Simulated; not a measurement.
# N, a composed functional: a self-consistent calculation at fixed positions

Program: an electronic-structure code (development build), plane waves with its own PAW datasets. The system is an isolated atom, molecule or cluster in a periodic box.

## Input

Lengths are in Å, energies in eV and positions fractional. Keys for the starting density, mixing and convergence are left out.

```yaml
crystal:
  lattice:
    - [10.541229, 0.0, 0.0]
    - [0.0, 10.541229, 0.0]
    - [0.0, 0.0, 10.541229]
  atoms:
    - { symbol: "N", position: [0.5, 0.5, 0.5], spin: 3.0 }
kpoints:
  mp_grid: { grid: [1, 1, 1], shift: [0, 0, 0] }
magnetization:
  spin_polarized: true
scf:
  occupations: { method: gaussian, width: 0.0474 }
hamiltonian:
  pseudopotentials: { kind: paw }
  xc: { preset: r2scan0, exx: 0.395 }
basis:
  ecutwfc: 500
```

## Result

- Free energy: -380.0128 eV per cell, -380.0128 eV per atom (its zero depends on the PAW datasets)
- Valence electrons: 5
- k-points at the start of the run: 1
- Spin: collinear
- Total spin moment of the cell: about 3.0 μB

Electrons near each atom are the smooth valence density's integral over a sphere (radii in Å: N 1.02). The spheres may overlap, only waves up to 11 Å⁻¹ are summed, and the values aren't ionic charges. The spin moments are the program's own, from other spheres that don't overlap.

| Atom | Electrons | Spin moment, μB |
|---|---|---|
| N 1 | 4.06 | 3.00 |

Long-wave Fourier components of the smooth valence density, as its integral over the cell times exp(-iG·r), in electrons:

| h k l | d, Å | Re | Im |
|---|---|---|---|
| 0 0 1 | 10.541 | -4.81 | 0.00 |
| 0 1 0 | 10.541 | -4.81 | 0.00 |
| 1 0 0 | 10.541 | -4.81 | 0.00 |
| 0 1 1 | 7.454 | 4.62 | 0.00 |
| 0 1 -1 | 7.454 | 4.62 | 0.00 |
| 1 0 1 | 7.454 | 4.62 | 0.00 |
| 1 0 -1 | 7.454 | 4.62 | 0.00 |
| 1 1 0 | 7.454 | 4.62 | 0.00 |
| 1 -1 0 | 7.454 | 4.62 | 0.00 |
| 1 1 1 | 6.086 | -4.45 | 0.00 |
| 1 1 -1 | 6.086 | -4.45 | 0.00 |
| 1 -1 1 | 6.086 | -4.45 | 0.00 |
| 1 -1 -1 | 6.086 | -4.45 | 0.00 |
| 0 0 2 | 5.271 | 4.28 | 0.00 |

This state isn't known to be the ground state.
